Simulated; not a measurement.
# Y2Rb2S4, r2SCAN: a self-consistent calculation at fixed positions

Program: an electronic-structure code (development build), plane waves with its own PAW datasets. The cell is a slab in vacuum. It was generated, and needn't be a real material.

## Input

Lengths are in Å, energies in eV and positions fractional. Keys for the starting density, mixing and convergence are left out.

```yaml
crystal:
  lattice:
    - [7.993892, 0.0, 0.0]
    - [-1.070272, 3.842615, 0.0]
    - [0.0, 0.0, 23.12072393]
  atoms:
    - { symbol: "Y", position: [0.525365, 0.33232, 0.41363645] }
    - { symbol: "Y", position: [0.600841, 0.842383, 0.5533584] }
    - { symbol: Rb, position: [0.071856, 0.613602, 0.48187321] }
    - { symbol: Rb, position: [0.138114, 0.133019, 0.63236445] }
    - { symbol: S, position: [0.743503, 0.927817, 0.44817695] }
    - { symbol: S, position: [0.830955, 0.462122, 0.60216066] }
    - { symbol: S, position: [0.32747, 0.727285, 0.36763555] }
    - { symbol: S, position: [0.388758, 0.254498, 0.52150031] }
kpoints:
  mp_grid: { grid: [3, 5, 1], shift: [0.5, 0.0, 0.0] }
magnetization:
  spin_polarized: false
scf:
  occupations: { method: methfessel_paxton, width: 0.0159 }
  lower_state_search: "off"
hamiltonian:
  pseudopotentials: { kind: paw }
  xc: r2scan
efield:
  axis: 3
  dipole_correction: true
basis:
  ecutwfc: 500
```

## Result

- Free energy: -17912.3993 eV per cell, -2239.0499 eV per atom (its zero depends on the PAW datasets)
- Energy extrapolated to zero smearing: -17912.3993 eV per cell
- Valence electrons: 64
- k-points at the start of the run: 8
- Spin: not polarised

Electrons near each atom are the smooth valence density's integral over a sphere (radii in Å: Y 1.40, Rb 1.40, S 1.32). The spheres may overlap, only waves up to 11 Å⁻¹ are summed, and the values aren't ionic charges.

| Atom | Electrons |
|---|---|
| Y 1 | 8.80 |
| Y 2 | 8.79 |
| Rb 3 | 7.49 |
| Rb 4 | 7.48 |
| S 5 | 5.42 |
| S 6 | 5.29 |
| S 7 | 5.26 |
| S 8 | 5.46 |

Long-wave Fourier components of the smooth valence density, as its integral over the cell times exp(-iG·r), in electrons:

| h k l | d, Å | Re | Im |
|---|---|---|---|
| 0 0 1 | 23.121 | -54.5 | 1.43 |
| 0 0 2 | 11.560 | 31.5 | -1.58 |
| 0 0 3 | 7.707 | -7.46 | 0.21 |
| 1 0 0 | 7.701 | -9.13 | -0.17 |
| 1 0 1 | 7.306 | 6.84 | 6.58 |
| 1 0 -1 | 7.306 | 10.3 | -9.65 |
| 1 0 2 | 6.409 | -4.27 | -5.75 |
| 1 0 -2 | 6.409 | -9.34 | 15.3 |
| 0 0 4 | 5.780 | -6.93 | 1.69 |
| 1 0 3 | 5.447 | 1.43 | -0.12 |
| 1 0 -3 | 5.447 | 5.61 | -11.2 |
| 0 0 5 | 4.624 | 9.24 | -2.56 |
| 1 0 4 | 4.623 | 1.92 | 5.64 |
| 1 0 -4 | 4.623 | 0.13 | -1.65 |

This state isn't known to be the ground state.
